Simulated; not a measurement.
# Bi2Na2O4Ag2InLa, r2SCAN: a self-consistent calculation at fixed positions

Program: an electronic-structure code (development build), plane waves with its own PAW datasets. The cell is a stack of two films. It was generated, and needn't be a real material.

## Input

Lengths are in Å, energies in eV and positions fractional. Keys for the starting density, mixing and convergence are left out.

```yaml
crystal:
  lattice:
    - [4.871575, 0.033129, -0.024806]
    - [-0.07898, -4.97502, -0.002263]
    - [-0.044061, 0.004435, 8.987138]
  atoms:
    - { symbol: Bi, position: [0.495961, 0.027987, 0.131544] }
    - { symbol: Bi, position: [0.482086, 0.498494, 0.392507] }
    - { symbol: Na, position: [0.98558, 0.507605, 0.130305] }
    - { symbol: Na, position: [0.011608, 0.01392, 0.392519] }
    - { symbol: O, position: [0.905837, 0.015397, 0.130867] }
    - { symbol: O, position: [0.48686, 0.440145, 0.131905] }
    - { symbol: O, position: [0.09898, 0.522834, 0.391515] }
    - { symbol: O, position: [0.511292, 0.107816, 0.386889] }
    - { symbol: Ag, position: [0.603804, 0.313207, 0.86624] }
    - { symbol: Ag, position: [0.099033, 0.825356, 0.858186] }
    - { symbol: In, position: [0.594272, 0.808679, 0.660485] }
    - { symbol: La, position: [0.111202, 0.298244, 0.664758] }
kpoints:
  mp_grid: { grid: [4, 4, 2], shift: [0.5, 0.0, 0.0] }
magnetization:
  spin_polarized: false
scf:
  occupations: { method: fermi_dirac, width: 0.1234 }
  lower_state_search: "off"
hamiltonian:
  pseudopotentials: { kind: paw }
  xc: r2scan
basis:
  ecutwfc: 500
```

## Result

- Free energy: -57156.2343 eV per cell, -4763.0195 eV per atom (its zero depends on the PAW datasets)
- Energy extrapolated to zero smearing: -57156.1600 eV per cell
- Valence electrons: 134
- k-points at the start of the run: 16
- Spin: not polarised

Electrons near each atom are the smooth valence density's integral over a sphere (radii in Å: Bi 1.40, Na 1.40, O 0.95, Ag 1.40, In 1.40, La 1.40). The spheres may overlap, only waves up to 11 Å⁻¹ are summed, and the values aren't ionic charges.

| Atom | Electrons |
|---|---|
| Bi 1 | 13.05 |
| Bi 2 | 13.43 |
| Na 3 | 8.37 |
| Na 4 | 8.39 |
| O 5 | 5.67 |
| O 6 | 5.68 |
| O 7 | 5.78 |
| O 8 | 5.74 |
| Ag 9 | 18.09 |
| Ag 10 | 18.04 |
| In 11 | 11.50 |
| La 12 | 8.25 |

Long-wave Fourier components of the smooth valence density, as its integral over the cell times exp(-iG·r), in electrons:

| h k l | d, Å | Re | Im |
|---|---|---|---|
| 0 0 1 | 8.987 | 8.81 | -0.41 |
| 0 1 0 | 4.974 | 1.69 | -5.13 |
| 1 0 0 | 4.870 | -11.8 | 0.05 |
| 0 0 2 | 4.493 | -9.03 | 15.4 |
| 0 1 -1 | 4.354 | 12.8 | -5.32 |
| 0 1 1 | 4.350 | -2.39 | -0.28 |
| 1 0 -1 | 4.300 | 3.63 | 1.81 |
| 1 0 1 | 4.264 | 0.26 | 8.46 |
| 1 -1 0 | 3.520 | -1.47 | -15.0 |
| 1 1 0 | 3.441 | 14.9 | 17.8 |
| 0 1 -2 | 3.336 | -5.58 | 2.83 |
| 0 1 2 | 3.333 | 0.80 | -7.77 |
| 1 0 -2 | 3.319 | -7.41 | -3.84 |
| 1 0 2 | 3.286 | 7.49 | 2.12 |

This state isn't known to be the ground state.
